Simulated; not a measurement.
# TlNi2S2, r2SCAN: a self-consistent calculation at fixed positions

Program: an electronic-structure code (development build), plane waves with its own PAW datasets. The cell is disordered. It was generated, and needn't be a real material.

## Input

Lengths are in Å, energies in eV and positions fractional. Keys for the starting density, mixing and convergence are left out.

```yaml
crystal:
  lattice:
    - [5.057936, -0.775649, 0.557285]
    - [-0.000172, 3.747526, 0.637187]
    - [-0.909524, -0.698773, 4.752443]
  atoms:
    - { symbol: Tl, position: [0.457658, 0.761386, 0.527878] }
    - { symbol: Ni, position: [0.212066, 0.202219, 0.133483] }
    - { symbol: Ni, position: [0.686977, 0.291544, 0.912765] }
    - { symbol: S, position: [0.979054, 0.857397, 0.716602] }
    - { symbol: S, position: [0.835892, 0.342993, 0.421533] }
kpoints:
  mp_grid: { grid: [4, 5, 4], shift: [0.0, 0.5, 0.5] }
magnetization:
  spin_polarized: false
scf:
  occupations: { method: fermi_dirac }
  lower_state_search: "off"
hamiltonian:
  pseudopotentials: { kind: paw }
  xc: r2scan
basis:
  ecutwfc: 500
```

## Result

- Free energy: -24957.2087 eV per cell, -4991.4417 eV per atom (its zero depends on the PAW datasets)
- Energy extrapolated to zero smearing: -24957.1257 eV per cell
- Valence electrons: 61
- k-points at the start of the run: 40
- Spin: not polarised

Electrons near each atom are the smooth valence density's integral over a sphere (radii in Å: Tl 1.40, Ni 1.38, S 1.32). The spheres may overlap, only waves up to 11 Å⁻¹ are summed, and the values aren't ionic charges.

| Atom | Electrons |
|---|---|
| Tl 1 | 11.33 |
| Ni 2 | 17.14 |
| Ni 3 | 17.27 |
| S 4 | 5.24 |
| S 5 | 5.29 |

Long-wave Fourier components of the smooth valence density, as its integral over the cell times exp(-iG·r), in electrons:

| h k l | d, Å | Re | Im |
|---|---|---|---|
| 1 0 0 | 5.096 | -5.51 | 0.92 |
| 0 0 1 | 4.881 | 9.89 | 0.34 |
| 0 1 0 | 3.768 | 1.42 | -20.3 |
| 1 0 -1 | 3.623 | 19.5 | 6.03 |
| 1 0 1 | 3.434 | -13.2 | -2.91 |
| 1 -1 0 | 3.237 | -0.36 | -4.60 |
| 0 1 1 | 3.005 | -6.84 | -27.7 |
| 0 1 -1 | 2.962 | 6.99 | -22.5 |
| 1 1 0 | 2.858 | 5.27 | -11.5 |
| 1 -1 -1 | 2.758 | -0.39 | 0.04 |
| 1 -1 1 | 2.641 | 7.13 | -25.0 |
| 2 0 0 | 2.548 | -14.1 | -9.65 |
| 1 1 -1 | 2.487 | 8.20 | -11.3 |
| 1 1 1 | 2.446 | -5.22 | 18.1 |

This state isn't known to be the ground state.
